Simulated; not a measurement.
# Ca2Te4Re, PBE: a self-consistent calculation at fixed positions

Program: an electronic-structure code (development build), plane waves with its own PAW datasets. The cell is a known structure type with other elements put in, then strained and with its atoms displaced. It was generated, and needn't be a real material.

## Input

Lengths are in Å, energies in eV and positions fractional. Keys for the starting density, mixing and convergence are left out.

```yaml
crystal:
  lattice:
    - [-0.001634, 6.144097, -0.002079]
    - [6.136815, -0.001634, 0.000455]
    - [3.067132, 3.073328, -6.193329]
  atoms:
    - { symbol: Ca, position: [0.743763, 0.253059, 0.488846] }
    - { symbol: Te, position: [0.377291, 0.383091, 0.741914] }
    - { symbol: Te, position: [0.615858, 0.125863, 0.248199] }
    - { symbol: Te, position: [0.863763, 0.873079, 0.763592] }
    - { symbol: Te, position: [0.124257, 0.62428, 0.248107] }
    - { symbol: Re, position: [0.000294, 0.005653, 0.99274] }
    - { symbol: Ca, position: [0.504085, 0.501869, 0.985813] }
kpoints:
  mp_grid: { grid: [3, 4, 3], shift: [0.0, 0.5, 0.0] }
magnetization:
  spin_polarized: false
scf:
  occupations: { method: fermi_dirac }
  lower_state_search: "off"
hamiltonian:
  pseudopotentials: { kind: paw }
  xc: pbe
basis:
  ecutwfc: 420
```

## Result

- Free energy: -42420.2277 eV per cell, -6060.0325 eV per atom (its zero depends on the PAW datasets)
- Energy extrapolated to zero smearing: -42420.1026 eV per cell
- Valence electrons: 99
- k-points at the start of the run: 18
- Spin: not polarised

Electrons near each atom are the smooth valence density's integral over a sphere (radii in Å: Ca 1.40, Te 1.40, Re 1.40). The spheres may overlap, only waves up to 11 Å⁻¹ are summed, and the values aren't ionic charges.

| Atom | Electrons |
|---|---|
| Ca 1 | 8.86 |
| Te 2 | 14.32 |
| Te 3 | 14.31 |
| Te 4 | 14.33 |
| Te 5 | 14.28 |
| Re 6 | 13.40 |
| Ca 7 | 8.92 |

Long-wave Fourier components of the smooth valence density, as its integral over the cell times exp(-iG·r), in electrons:

| h k l | d, Å | Re | Im |
|---|---|---|---|
| 0 0 1 | 6.192 | 13.6 | 0.65 |
| 1 0 1 | 5.505 | 5.11 | -6.97 |
| 1 0 0 | 5.503 | 2.61 | 8.45 |
| 0 1 0 | 5.499 | 3.39 | -7.84 |
| 0 1 1 | 5.498 | 4.50 | 8.26 |
| 1 -1 0 | 4.343 | 10.8 | 0.22 |
| 1 1 1 | 4.341 | 10.8 | 1.05 |
| 1 -1 1 | 3.557 | 20.7 | 45.2 |
| 1 1 2 | 3.555 | 22.8 | -40.6 |
| 1 -1 -1 | 3.555 | 24.2 | -43.9 |
| 1 1 0 | 3.554 | 21.5 | 42.6 |
| 1 0 2 | 3.428 | 0.82 | 7.80 |
| 0 1 -1 | 3.426 | 5.01 | 7.48 |
| 1 0 -1 | 3.426 | 4.68 | -4.62 |

This state isn't known to be the ground state.
